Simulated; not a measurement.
# K2SiPb6, r2SCAN: a self-consistent calculation at fixed positions

Program: an electronic-structure code (development build), plane waves with its own PAW datasets. The cell is a known structure type with other elements put in, then strained and with its atoms displaced. It was generated, and needn't be a real material.

## Input

Lengths are in Å, energies in eV and positions fractional. Keys for the starting density, mixing and convergence are left out.

```yaml
crystal:
  lattice:
    - [3.404957, 5.969801, -0.018668]
    - [-3.407023, 5.970994, -0.003674]
    - [-0.012406, -0.010673, 5.600616]
  atoms:
    - { symbol: K, position: [0.332122, 0.35789, 0.694202] }
    - { symbol: K, position: [0.644826, 0.661639, 0.29767] }
    - { symbol: Si, position: [0.997873, 0.984271, 0.9887] }
    - { symbol: Pb, position: [0.156409, 0.695753, 0.216751] }
    - { symbol: Pb, position: [0.139205, 0.162567, 0.231685] }
    - { symbol: Pb, position: [0.695228, 0.160515, 0.220154] }
    - { symbol: Pb, position: [0.868328, 0.286315, 0.785602] }
    - { symbol: Pb, position: [0.284319, 0.870676, 0.763709] }
    - { symbol: Pb, position: [0.858547, 0.854492, 0.784269] }
kpoints:
  mp_grid: { grid: [3, 3, 3], shift: [0.5, 0.0, 0.0] }
magnetization:
  spin_polarized: false
scf:
  occupations: { method: fermi_dirac }
  lower_state_search: "off"
hamiltonian:
  pseudopotentials: { kind: paw }
  xc: r2scan
basis:
  ecutwfc: 500
```

## Result

- Free energy: -75233.4813 eV per cell, -8359.2757 eV per atom (its zero depends on the PAW datasets)
- Energy extrapolated to zero smearing: -75233.4178 eV per cell
- Valence electrons: 106
- k-points at the start of the run: 14
- Spin: not polarised

Electrons near each atom are the smooth valence density's integral over a sphere (radii in Å: K 1.40, Si 1.40, Pb 1.40). The spheres may overlap, only waves up to 11 Å⁻¹ are summed, and the values aren't ionic charges.

| Atom | Electrons |
|---|---|
| K 1 | 7.91 |
| K 2 | 7.91 |
| Si 3 | 6.55 |
| Pb 4 | 12.47 |
| Pb 5 | 12.32 |
| Pb 6 | 12.39 |
| Pb 7 | 12.53 |
| Pb 8 | 12.50 |
| Pb 9 | 12.64 |

Long-wave Fourier components of the smooth valence density, as its integral over the cell times exp(-iG·r), in electrons:

| h k l | d, Å | Re | Im |
|---|---|---|---|
| 1 1 0 | 5.970 | 18.4 | -0.19 |
| 0 1 0 | 5.918 | 15.1 | -1.63 |
| 1 0 0 | 5.916 | 17.4 | -1.98 |
| 0 0 1 | 5.601 | 9.89 | -0.01 |
| 1 1 -1 | 4.092 | 5.18 | 1.36 |
| 1 0 -1 | 4.079 | 9.58 | -1.02 |
| 1 1 1 | 4.077 | 8.22 | 1.66 |
| 0 1 1 | 4.072 | 3.57 | 2.85 |
| 0 1 -1 | 4.064 | 9.67 | -3.11 |
| 1 0 1 | 4.056 | 6.66 | 4.98 |
| 1 2 0 | 3.437 | -2.89 | -1.40 |
| 2 1 0 | 3.436 | -2.27 | -0.45 |
| 1 -1 0 | 3.406 | -1.78 | 1.93 |
| 2 2 0 | 2.985 | -28.1 | 1.84 |

This state isn't known to be the ground state.
